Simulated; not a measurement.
# CZr, a composed functional: a self-consistent calculation at fixed positions

Program: an electronic-structure code (development build), plane waves with its own PAW datasets. The cell matches entry 1562921 of the Crystallography Open Database, at 0.974 times its volume per atom.

## Input

Lengths are in Å, energies in eV and positions fractional. Keys for the starting density, mixing and convergence are left out.

```yaml
crystal:
  lattice:
    - [0.0, 2.32980105, 2.32980105]
    - [2.32980105, 0.0, 2.32980105]
    - [2.32980105, 2.32980105, 0.0]
  atoms:
    - { symbol: C, position: [0.0, 0.0, 0.0] }
    - { symbol: Zr, position: [0.5, 0.5, 0.5] }
kpoints:
  mp_grid: { grid: [7, 7, 7], shift: [0.0, 0.0, 0.0] }
magnetization:
  spin_polarized: false
scf:
  occupations: { method: fermi_dirac, width: 0.0125 }
  lower_state_search: "off"
hamiltonian:
  pseudopotentials: { kind: paw }
  xc:
    exchange: { pbe: { weight: 1.0, kappa: 1.249, mu: 0.118 } }
    correlation: lyp
basis:
  ecutwfc: 420
```

## Result

- Free energy: -4365.1131 eV per cell, -2182.5565 eV per atom (its zero depends on the PAW datasets)
- Energy extrapolated to zero smearing: -4365.1128 eV per cell
- Valence electrons: 16
- k-points at the start of the run: 20
- Spin: not polarised

Electrons near each atom are the smooth valence density's integral over a sphere (radii in Å: C 1.06, Zr 1.40). The spheres may overlap, only waves up to 11 Å⁻¹ are summed, and the values aren't ionic charges.

| Atom | Electrons |
|---|---|
| C 1 | 3.87 |
| Zr 2 | 10.35 |

Long-wave Fourier components of the smooth valence density, as its integral over the cell times exp(-iG·r), in electrons:

| h k l | d, Å | Re | Im |
|---|---|---|---|
| 0 1 0 | 2.690 | -3.03 | 0.00 |
| 1 0 0 | 2.690 | -3.03 | 0.00 |
| 1 1 1 | 2.690 | -3.03 | 0.00 |
| 0 0 1 | 2.690 | -3.03 | 0.00 |
| 0 1 1 | 2.330 | 5.89 | 0.00 |
| 1 0 1 | 2.330 | 5.89 | 0.00 |
| 1 1 0 | 2.330 | 5.89 | 0.00 |
| 0 1 -1 | 1.647 | 2.59 | 0.00 |
| 1 0 -1 | 1.647 | 2.59 | 0.00 |
| 1 1 2 | 1.647 | 2.59 | 0.00 |
| 1 2 1 | 1.647 | 2.59 | 0.00 |
| 1 -1 0 | 1.647 | 2.59 | 0.00 |
| 2 1 1 | 1.647 | 2.59 | 0.00 |
| 0 1 2 | 1.405 | -0.80 | 0.00 |

This state isn't known to be the ground state.
